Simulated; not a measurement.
# Ag6As2Se8, a composed functional: a self-consistent calculation at fixed positions

Program: an electronic-structure code (development build), plane waves with its own PAW datasets. The cell is a known structure type with other elements put in, then strained and with its atoms displaced. It was generated, and needn't be a real material.

## Input

Lengths are in Å, energies in eV and positions fractional. Keys for the starting density, mixing and convergence are left out.

```yaml
crystal:
  lattice:
    - [8.19772, 0.065267, -0.065357]
    - [0.056482, 6.801125, 0.271202]
    - [-0.054182, 0.259801, 6.65309]
  atoms:
    - { symbol: Ag, position: [0.983006, 0.152857, 0.530115] }
    - { symbol: Ag, position: [0.499256, 0.831494, 0.969122] }
    - { symbol: Ag, position: [0.218635, 0.292493, 0.019863] }
    - { symbol: Ag, position: [0.239073, 0.677725, 0.490892] }
    - { symbol: Ag, position: [0.767234, 0.337873, 0.0513] }
    - { symbol: Ag, position: [0.763316, 0.653605, 0.510612] }
    - { symbol: As, position: [0.005936, 0.843926, 0.951537] }
    - { symbol: As, position: [0.475959, 0.143873, 0.494951] }
    - { symbol: Se, position: [0.029731, 0.850116, 0.391107] }
    - { symbol: Se, position: [0.46219, 0.175222, 0.919357] }
    - { symbol: Se, position: [0.008987, 0.184547, 0.851646] }
    - { symbol: Se, position: [0.487347, 0.851066, 0.379115] }
    - { symbol: Se, position: [0.241316, 0.299655, 0.373478] }
    - { symbol: Se, position: [0.260081, 0.669949, 0.856738] }
    - { symbol: Se, position: [0.751345, 0.299985, 0.364081] }
    - { symbol: Se, position: [0.728616, 0.669533, 0.900698] }
kpoints:
  mp_grid: { grid: [3, 3, 3], shift: [0.5, 0.5, 0.5] }
magnetization:
  spin_polarized: false
scf:
  occupations: { method: fermi_dirac }
  lower_state_search: "off"
hamiltonian:
  pseudopotentials: { kind: paw }
  xc: { exchange: pbe, correlation: vwn5 }
basis:
  ecutwfc: 420
```

## Result

- Free energy: -99706.5108 eV per cell, -6231.6569 eV per atom (its zero depends on the PAW datasets)
- Energy extrapolated to zero smearing: -99706.3625 eV per cell
- Valence electrons: 272
- k-points at the start of the run: 14
- Spin: not polarised

Electrons near each atom are the smooth valence density's integral over a sphere (radii in Å: Ag 1.40, As 1.40, Se 1.40). The spheres may overlap, only waves up to 11 Å⁻¹ are summed, and the values aren't ionic charges.

| Atom | Electrons |
|---|---|
| Ag 1 | 18.64 |
| Ag 2 | 18.48 |
| Ag 3 | 18.60 |
| Ag 4 | 18.53 |
| Ag 5 | 18.51 |
| Ag 6 | 18.06 |
| As 7 | 13.93 |
| As 8 | 14.21 |
| Se 9 | 15.47 |
| Se 10 | 15.26 |
| Se 11 | 15.70 |
| Se 12 | 15.30 |
| Se 13 | 15.30 |
| Se 14 | 15.20 |
| Se 15 | 15.61 |
| Se 16 | 15.32 |

Long-wave Fourier components of the smooth valence density, as its integral over the cell times exp(-iG·r), in electrons:

| h k l | d, Å | Re | Im |
|---|---|---|---|
| 1 0 0 | 8.196 | 6.31 | -9.00 |
| 0 1 0 | 6.785 | 9.88 | -5.12 |
| 0 0 1 | 6.637 | -0.96 | 0.78 |
| 1 1 0 | 5.271 | -2.70 | -24.4 |
| 1 0 -1 | 5.202 | -15.8 | -4.40 |
| 1 -1 0 | 5.183 | -1.59 | 2.50 |
| 1 0 1 | 5.115 | -7.47 | 7.91 |
| 0 1 1 | 4.944 | -20.4 | -7.53 |
| 0 1 -1 | 4.567 | 9.00 | -11.1 |
| 1 -1 -1 | 4.234 | 14.2 | -8.21 |
| 1 1 1 | 4.233 | -10.2 | -8.27 |
| 2 0 0 | 4.098 | -7.73 | 2.64 |
| 1 1 -1 | 4.030 | -15.3 | -8.58 |
| 1 -1 1 | 3.951 | -3.28 | 13.4 |

This state isn't known to be the ground state.
